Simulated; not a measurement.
# Cr4B2F6AuO2, PBE: a self-consistent calculation at fixed positions

Program: an electronic-structure code (development build), plane waves with its own PAW datasets. The cell is a stack of two films. It was generated, and needn't be a real material.

## Input

Lengths are in Å, energies in eV and positions fractional. Keys for the starting density, mixing and convergence are left out.

```yaml
crystal:
  lattice:
    - [4.670918, 0.073855, 0.075714]
    - [-1.14939, -4.580857, 0.042178]
    - [0.146904, -0.119321, 8.579817]
  atoms:
    - { symbol: Cr, position: [0.544219, 0.044888, 0.207712] }
    - { symbol: Cr, position: [0.960729, 0.62904, 0.254931] }
    - { symbol: Cr, position: [0.401589, 0.496412, 0.102338] }
    - { symbol: Cr, position: [0.989667, 0.887232, 0.04575] }
    - { symbol: B, position: [0.084336, 0.148732, 0.233757] }
    - { symbol: B, position: [0.86498, 0.341573, 0.093397] }
    - { symbol: F, position: [0.154893, 0.794703, 0.58559] }
    - { symbol: F, position: [0.696188, 0.629699, 0.356371] }
    - { symbol: F, position: [0.23089, 0.987966, 0.924812] }
    - { symbol: F, position: [0.394713, 0.388853, 0.645875] }
    - { symbol: Au, position: [0.309759, 0.660973, 0.801484] }
    - { symbol: O, position: [0.844124, 0.242793, 0.495279] }
    - { symbol: O, position: [0.024958, 0.187086, 0.428322] }
    - { symbol: F, position: [0.680702, 0.916923, 0.7217] }
    - { symbol: F, position: [0.976649, 0.447567, 0.847982] }
kpoints:
  mp_grid: { grid: [4, 4, 2], shift: [0.5, 0.0, 0.0] }
magnetization:
  spin_polarized: false
scf:
  occupations: { method: fermi_dirac }
  lower_state_search: "off"
hamiltonian:
  pseudopotentials: { kind: paw }
  xc: pbe
basis:
  ecutwfc: 420
```

## Result

- Free energy: -32931.2607 eV per cell, -2195.4174 eV per atom (its zero depends on the PAW datasets)
- Energy extrapolated to zero smearing: -32931.0902 eV per cell
- Valence electrons: 135
- k-points at the start of the run: 16
- Spin: not polarised

Electrons near each atom are the smooth valence density's integral over a sphere (radii in Å: Cr 1.40, B 1.15, F 0.96, Au 1.40, O 0.95). The spheres may overlap, only waves up to 11 Å⁻¹ are summed, and the values aren't ionic charges.

| Atom | Electrons |
|---|---|
| Cr 1 | 13.43 |
| Cr 2 | 15.80 |
| Cr 3 | 13.37 |
| Cr 4 | 15.73 |
| B 5 | 3.10 |
| B 6 | 3.02 |
| F 7 | 6.62 |
| F 8 | 6.99 |
| F 9 | 7.08 |
| F 10 | 6.62 |
| Au 11 | 19.04 |
| O 12 | 6.35 |
| O 13 | 6.43 |
| F 14 | 6.67 |
| F 15 | 6.99 |

Long-wave Fourier components of the smooth valence density, as its integral over the cell times exp(-iG·r), in electrons:

| h k l | d, Å | Re | Im |
|---|---|---|---|
| 0 0 1 | 8.574 | 17.9 | -8.55 |
| 0 1 0 | 4.561 | -6.91 | 19.8 |
| 1 0 0 | 4.510 | 8.43 | -12.6 |
| 0 0 2 | 4.287 | -17.4 | -9.05 |
| 0 1 1 | 4.074 | -4.84 | 6.98 |
| 1 0 1 | 4.057 | 18.9 | -18.2 |
| 0 1 -1 | 3.981 | 9.10 | 13.2 |
| 1 0 -1 | 3.929 | -21.6 | -7.09 |
| 1 -1 0 | 3.726 | -5.51 | 2.81 |
| 1 -1 1 | 3.429 | -14.6 | -10.3 |
| 1 -1 -1 | 3.405 | 20.7 | 3.18 |
| 1 0 2 | 3.170 | 13.1 | 10.0 |
| 0 1 2 | 3.168 | 7.43 | -17.9 |
| 0 1 -2 | 3.081 | 13.0 | -7.47 |

This state isn't known to be the ground state.
